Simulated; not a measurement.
# VCl5Na, a composed functional: a self-consistent calculation at fixed positions

Program: an electronic-structure code (development build), plane waves with its own PAW datasets. The system is an isolated atom, molecule or cluster in a periodic box.

## Input

Lengths are in Å, energies in eV and positions fractional. Keys for the starting density, mixing and convergence are left out.

```yaml
crystal:
  lattice:
    - [11.758795, 0.0, 0.0]
    - [0.0, 12.493235, 0.0]
    - [0.0, 0.0, 12.222184]
  atoms:
    - { symbol: V, position: [0.504947086, 0.566399682, 0.420286765], spin: 2 }
    - { symbol: Cl, position: [0.539615419, 0.712960085, 0.560217116] }
    - { symbol: Cl, position: [0.568221065, 0.433891882, 0.558760452] }
    - { symbol: Cl, position: [0.460979329, 0.417541208, 0.293405584] }
    - { symbol: Cl, position: [0.695031911, 0.583414387, 0.348323725] }
    - { symbol: Cl, position: [0.304968089, 0.546241109, 0.496188284] }
    - { symbol: Na, position: [0.641613986, 0.287039915, 0.706594416] }
kpoints:
  mp_grid: { grid: [1, 1, 1], shift: [0.0, 0.0, 0.0] }
magnetization:
  spin_polarized: true
scf:
  occupations: { method: cold, width: 0.1091 }
hamiltonian:
  pseudopotentials: { kind: paw }
  xc: { exchange: r2scan, correlation: pbesol }
basis:
  ecutwfc: 500
```

## Result

- Free energy: -9850.3968 eV per cell, -1407.1995 eV per atom (its zero depends on the PAW datasets)
- Energy extrapolated to zero smearing: -9850.3968 eV per cell
- Valence electrons: 57
- k-points at the start of the run: 1
- Spin: collinear
- Total spin moment of the cell: about 1.0 μB

Electrons near each atom are the smooth valence density's integral over a sphere (radii in Å: V 1.40, Cl 1.28, Na 1.40). The spheres may overlap, only waves up to 11 Å⁻¹ are summed, and the values aren't ionic charges. The spin moments are the program's own, from other spheres that don't overlap.

| Atom | Electrons | Spin moment, μB |
|---|---|---|
| V 1 | 11.52 | 1.30 |
| Cl 2 | 6.13 | -0.09 |
| Cl 3 | 6.21 | -0.02 |
| Cl 4 | 6.14 | -0.08 |
| Cl 5 | 6.15 | -0.08 |
| Cl 6 | 6.12 | -0.12 |
| Na 7 | 8.04 | 0.00 |

Long-wave Fourier components of the smooth valence density, as its integral over the cell times exp(-iG·r), in electrons:

| h k l | d, Å | Re | Im |
|---|---|---|---|
| 0 1 0 | 12.493 | -39.7 | 2.96 |
| 0 0 1 | 12.222 | -38.6 | -5.36 |
| 1 0 0 | 11.759 | -41.5 | 9.55 |
| 0 1 1 | 8.737 | 36.1 | 2.45 |
| 0 1 -1 | 8.737 | 20.5 | -19.3 |
| 1 1 0 | 8.563 | 31.8 | -4.89 |
| 1 -1 0 | 8.563 | 25.3 | -0.57 |
| 1 0 1 | 8.474 | 24.5 | 1.10 |
| 1 0 -1 | 8.474 | 32.4 | -7.25 |
| 1 1 1 | 7.013 | -25.0 | 7.31 |
| 1 1 -1 | 7.013 | -17.2 | 5.99 |
| 1 -1 1 | 7.013 | -16.5 | -23.0 |
| 1 -1 -1 | 7.013 | -22.2 | 10.5 |
| 0 2 0 | 6.247 | 10.5 | -6.05 |

This state isn't known to be the ground state.
